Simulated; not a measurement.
# Tl4In6, PBE: a self-consistent calculation at fixed positions

Program: an electronic-structure code (development build), plane waves with its own PAW datasets. The cell is a known structure type with other elements put in, at an estimated volume. It was generated, and needn't be a real material.

## Input

Lengths are in Å, energies in eV and positions fractional. Keys for the starting density, mixing and convergence are left out.

```yaml
crystal:
  lattice:
    - [0.0, 6.42076, 0.0]
    - [6.42076, 0.0, 0.0]
    - [3.21038, 3.21038, -7.671461]
  atoms:
    - { symbol: Tl, position: [0.25, 0.75, 0.5] }
    - { symbol: In, position: [0.9941, 0.2891, 0.0118] }
    - { symbol: In, position: [0.7109, 0.0059, 0.9882] }
    - { symbol: In, position: [0.9941, 0.6991, 0.0118] }
    - { symbol: In, position: [0.3009, 0.0059, 0.9882] }
    - { symbol: In, position: [0.1398, 0.1398, 0.7204] }
    - { symbol: In, position: [0.8602, 0.8602, 0.2796] }
    - { symbol: Tl, position: [0.388, 0.388, 0.224] }
    - { symbol: Tl, position: [0.612, 0.612, 0.776] }
    - { symbol: Tl, position: [0.75, 0.25, 0.5] }
kpoints:
  mp_grid: { grid: [3, 3, 3], shift: [0.0, 0.0, 0.0] }
magnetization:
  spin_polarized: false
scf:
  occupations: { method: fermi_dirac }
  lower_state_search: "off"
hamiltonian:
  pseudopotentials: { kind: paw }
  xc: pbe
basis:
  ecutwfc: 420
```

## Result

- Free energy: -79361.0654 eV per cell, -7936.1065 eV per atom (its zero depends on the PAW datasets)
- Energy extrapolated to zero smearing: -79361.0057 eV per cell
- Valence electrons: 130
- k-points at the start of the run: 6
- Spin: not polarised

Electrons near each atom are the smooth valence density's integral over a sphere (radii in Å: Tl 1.40, In 1.40). The spheres may overlap, only waves up to 11 Å⁻¹ are summed, and the values aren't ionic charges.

| Atom | Electrons |
|---|---|
| Tl 1 | 11.15 |
| In 2 | 11.69 |
| In 3 | 11.69 |
| In 4 | 11.69 |
| In 5 | 11.69 |
| In 6 | 11.49 |
| In 7 | 11.49 |
| Tl 8 | 11.16 |
| Tl 9 | 11.16 |
| Tl 10 | 11.15 |

Long-wave Fourier components of the smooth valence density, as its integral over the cell times exp(-iG·r), in electrons:

| h k l | d, Å | Re | Im |
|---|---|---|---|
| 0 0 1 | 7.671 | 23.2 | 0.00 |
| 0 1 0 | 5.923 | 13.6 | -1.05 |
| 0 1 1 | 5.923 | 13.6 | 1.05 |
| 1 0 0 | 5.923 | 13.6 | 1.05 |
| 1 0 1 | 5.923 | 13.6 | -1.05 |
| 1 1 1 | 4.540 | 8.81 | 0.00 |
| 1 -1 0 | 4.540 | 8.81 | 0.00 |
| 0 1 2 | 4.000 | 6.13 | 2.64 |
| 0 1 -1 | 4.000 | 6.13 | -2.64 |
| 1 0 2 | 4.000 | 6.13 | -2.64 |
| 1 0 -1 | 4.000 | 6.13 | 2.64 |
| 1 1 0 | 3.907 | 6.55 | 0.00 |
| 1 1 2 | 3.907 | 6.55 | 0.00 |
| 1 -1 1 | 3.907 | 6.55 | 0.00 |

This state isn't known to be the ground state.
